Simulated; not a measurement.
# La2Bi2Hg, a composed functional: a self-consistent calculation at fixed positions

Program: an electronic-structure code (development build), plane waves with its own PAW datasets. The cell is a crystal's, with a point defect. It was generated, and needn't be a real material.

## Input

Lengths are in Å, energies in eV and positions fractional. Keys for the starting density, mixing and convergence are left out.

```yaml
crystal:
  lattice:
    - [-3.519251, 6.980303, 3.444339]
    - [3.515749, -0.069088, 3.579011]
    - [3.499572, 3.506767, -0.05291]
  atoms:
    - { symbol: La, position: [0.0054, 0.990314, 0.021674] }
    - { symbol: La, position: [0.512631, 0.50118, 0.005815] }
    - { symbol: Bi, position: [0.24494, 0.760348, 0.498419] }
    - { symbol: Bi, position: [0.751457, 0.246956, 0.509018] }
    - { symbol: Hg, position: [0.840326, 0.593026, 0.901434] }
kpoints:
  mp_grid: { grid: [3, 4, 5], shift: [0.5, 0.5, 0.5] }
magnetization:
  spin_polarized: false
scf:
  occupations: { method: fermi_dirac }
  lower_state_search: "off"
hamiltonian:
  pseudopotentials: { kind: paw }
  xc: { exchange: r2scan, correlation: pbe }
basis:
  ecutwfc: 500
```

## Result

- Free energy: -51174.7087 eV per cell, -10234.9417 eV per atom (its zero depends on the PAW datasets)
- Energy extrapolated to zero smearing: -51174.6784 eV per cell
- Valence electrons: 72
- k-points at the start of the run: 30
- Spin: not polarised

Electrons near each atom are the smooth valence density's integral over a sphere (radii in Å: La 1.40, Bi 1.40, Hg 1.40). The spheres may overlap, only waves up to 11 Å⁻¹ are summed, and the values aren't ionic charges.

| Atom | Electrons |
|---|---|
| La 1 | 8.16 |
| La 2 | 8.16 |
| Bi 3 | 12.93 |
| Bi 4 | 13.06 |
| Hg 5 | 18.99 |

Long-wave Fourier components of the smooth valence density, as its integral over the cell times exp(-iG·r), in electrons:

| h k l | d, Å | Re | Im |
|---|---|---|---|
| 1 0 0 | 8.067 | 10.6 | 16.0 |
| 0 1 0 | 4.340 | -12.2 | 9.18 |
| 1 0 1 | 4.275 | -2.02 | 15.3 |
| 0 1 1 | 4.224 | -15.7 | -0.77 |
| 1 -1 0 | 4.136 | -8.65 | -17.1 |
| 0 0 1 | 4.111 | 3.48 | 8.37 |
| 2 0 0 | 4.033 | -15.5 | 11.9 |
| 1 1 1 | 4.030 | -16.7 | -13.7 |
| 1 1 0 | 3.570 | 16.0 | -6.29 |
| 2 0 1 | 3.514 | 15.9 | 4.90 |
| 1 -1 -1 | 3.509 | 20.4 | -10.5 |
| 1 0 -1 | 3.255 | 12.6 | 5.75 |
| 2 -1 0 | 3.252 | 9.98 | -6.80 |
| 2 1 1 | 3.197 | 5.48 | -11.3 |

This state isn't known to be the ground state.
